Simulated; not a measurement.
# Tm2As2, PBE: a self-consistent calculation at fixed positions

Program: an electronic-structure code (development build), plane waves with its own PAW datasets. The cell is disordered. It was generated, and needn't be a real material.

## Input

Lengths are in Å, energies in eV and positions fractional. Keys for the starting density, mixing and convergence are left out.

```yaml
crystal:
  lattice:
    - [4.037948, 0.198933, -0.126165]
    - [0.065981, 5.105492, 0.83693]
    - [0.905981, 0.493022, 4.709839]
  atoms:
    - { symbol: Tm, position: [0.837662, 0.075817, 0.715895] }
    - { symbol: Tm, position: [0.058913, 0.618882, 0.238307] }
    - { symbol: As, position: [0.449158, 0.653845, 0.664893] }
    - { symbol: As, position: [0.475711, 0.156699, 0.243722] }
kpoints:
  mp_grid: { grid: [5, 4, 4], shift: [0.5, 0.5, 0.5] }
magnetization:
  spin_polarized: false
scf:
  occupations: { method: fermi_dirac }
  lower_state_search: "off"
hamiltonian:
  pseudopotentials: { kind: paw }
  xc: pbe
basis:
  ecutwfc: 420
```

## Result

- Free energy: -35538.4676 eV per cell, -8884.6169 eV per atom (its zero depends on the PAW datasets)
- Energy extrapolated to zero smearing: -35538.1128 eV per cell
- Valence electrons: 76
- k-points at the start of the run: 40
- Spin: not polarised

Electrons near each atom are the smooth valence density's integral over a sphere (radii in Å: Tm 1.40, As 1.40). The spheres may overlap, only waves up to 11 Å⁻¹ are summed, and the values aren't ionic charges.

| Atom | Electrons |
|---|---|
| Tm 1 | 20.94 |
| Tm 2 | 20.91 |
| As 3 | 14.09 |
| As 4 | 14.07 |

Long-wave Fourier components of the smooth valence density, as its integral over the cell times exp(-iG·r), in electrons:

| h k l | d, Å | Re | Im |
|---|---|---|---|
| 0 1 0 | 4.994 | 2.83 | 4.18 |
| 0 0 1 | 4.599 | -8.54 | -2.12 |
| 1 0 0 | 3.991 | 3.40 | 3.35 |
| 0 1 1 | 3.920 | 1.40 | 13.9 |
| 1 0 1 | 3.272 | -14.5 | -6.95 |
| 1 1 0 | 3.140 | 8.04 | 24.4 |
| 1 -1 0 | 3.096 | -15.2 | 10.7 |
| 0 1 -1 | 3.020 | -2.71 | -17.0 |
| 1 1 1 | 3.019 | 11.1 | 36.5 |
| 1 0 -1 | 2.809 | 20.6 | 3.03 |
| 1 -1 -1 | 2.617 | 32.4 | -28.7 |
| 1 -1 1 | 2.522 | -37.0 | 12.0 |
| 0 2 0 | 2.497 | 2.67 | -41.9 |
| 0 2 1 | 2.476 | -3.98 | 12.8 |

This state isn't known to be the ground state.
